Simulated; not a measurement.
# Sn2Mn5N2, a composed functional: a self-consistent calculation at fixed positions

Program: an electronic-structure code (development build), plane waves with its own PAW datasets. The cell is a crystal's, with a point defect. It was generated, and needn't be a real material.

## Input

Lengths are in Å, energies in eV and positions fractional. Keys for the starting density, mixing and convergence are left out.

```yaml
crystal:
  lattice:
    - [4.067867, 0.018041, -4.063291]
    - [0.009488, 4.088324, -0.008553]
    - [4.127592, 0.000935, 4.123016]
  atoms:
    - { symbol: Sn, position: [0.999946, 0.997665, 0.004867] }
    - { symbol: Sn, position: [0.493573, 0.995, 0.496119] }
    - { symbol: Mn, position: [0.255663, 0.483887, 0.750189] }
    - { symbol: Mn, position: [0.748938, 0.499066, 0.249871] }
    - { symbol: Mn, position: [0.506947, 0.002582, 0.994947] }
    - { symbol: Mn, position: [0.25162, 0.485323, 0.256138] }
    - { symbol: Mn, position: [0.741608, 0.502394, 0.751749] }
    - { symbol: "N", position: [0.996698, 0.509282, 0.496508] }
    - { symbol: "N", position: [0.499614, 0.509807, 0.994004] }
kpoints:
  mp_grid: { grid: [3, 5, 3], shift: [0.0, 0.0, 0.5] }
magnetization:
  spin_polarized: false
scf:
  occupations: { method: fermi_dirac }
  lower_state_search: "off"
hamiltonian:
  pseudopotentials: { kind: paw }
  xc: { exchange: r2scan, correlation: pbe }
basis:
  ecutwfc: 500
```

## Result

- Free energy: -32358.1050 eV per cell, -3595.3450 eV per atom (its zero depends on the PAW datasets)
- Energy extrapolated to zero smearing: -32357.8776 eV per cell
- Valence electrons: 113
- k-points at the start of the run: 23
- Spin: not polarised

Electrons near each atom are the smooth valence density's integral over a sphere (radii in Å: Sn 1.40, Mn 1.40, N 1.02). The spheres may overlap, only waves up to 11 Å⁻¹ are summed, and the values aren't ionic charges.

| Atom | Electrons |
|---|---|
| Sn 1 | 12.21 |
| Sn 2 | 12.23 |
| Mn 3 | 14.56 |
| Mn 4 | 14.57 |
| Mn 5 | 14.63 |
| Mn 6 | 14.55 |
| Mn 7 | 14.59 |
| N 8 | 4.72 |
| N 9 | 5.00 |

Long-wave Fourier components of the smooth valence density, as its integral over the cell times exp(-iG·r), in electrons:

| h k l | d, Å | Re | Im |
|---|---|---|---|
| 0 0 1 | 5.834 | 13.0 | -0.14 |
| 1 0 0 | 5.750 | -14.7 | 0.19 |
| 1 0 1 | 4.097 | 0.13 | -0.11 |
| 1 0 -1 | 4.093 | 0.14 | 3.03 |
| 0 1 0 | 4.088 | -23.9 | -1.50 |
| 0 1 1 | 3.349 | 11.2 | -0.46 |
| 0 1 -1 | 3.348 | 11.5 | -0.10 |
| 1 1 0 | 3.342 | -12.1 | 0.04 |
| 1 -1 0 | 3.322 | -7.58 | -0.08 |
| 0 0 2 | 2.917 | -8.23 | 2.00 |
| 1 1 1 | 2.901 | 11.9 | 0.72 |
| 1 1 -1 | 2.899 | 12.0 | 0.21 |
| 1 -1 1 | 2.887 | 11.8 | 1.08 |
| 1 -1 -1 | 2.886 | 11.8 | -0.66 |

This state isn't known to be the ground state.
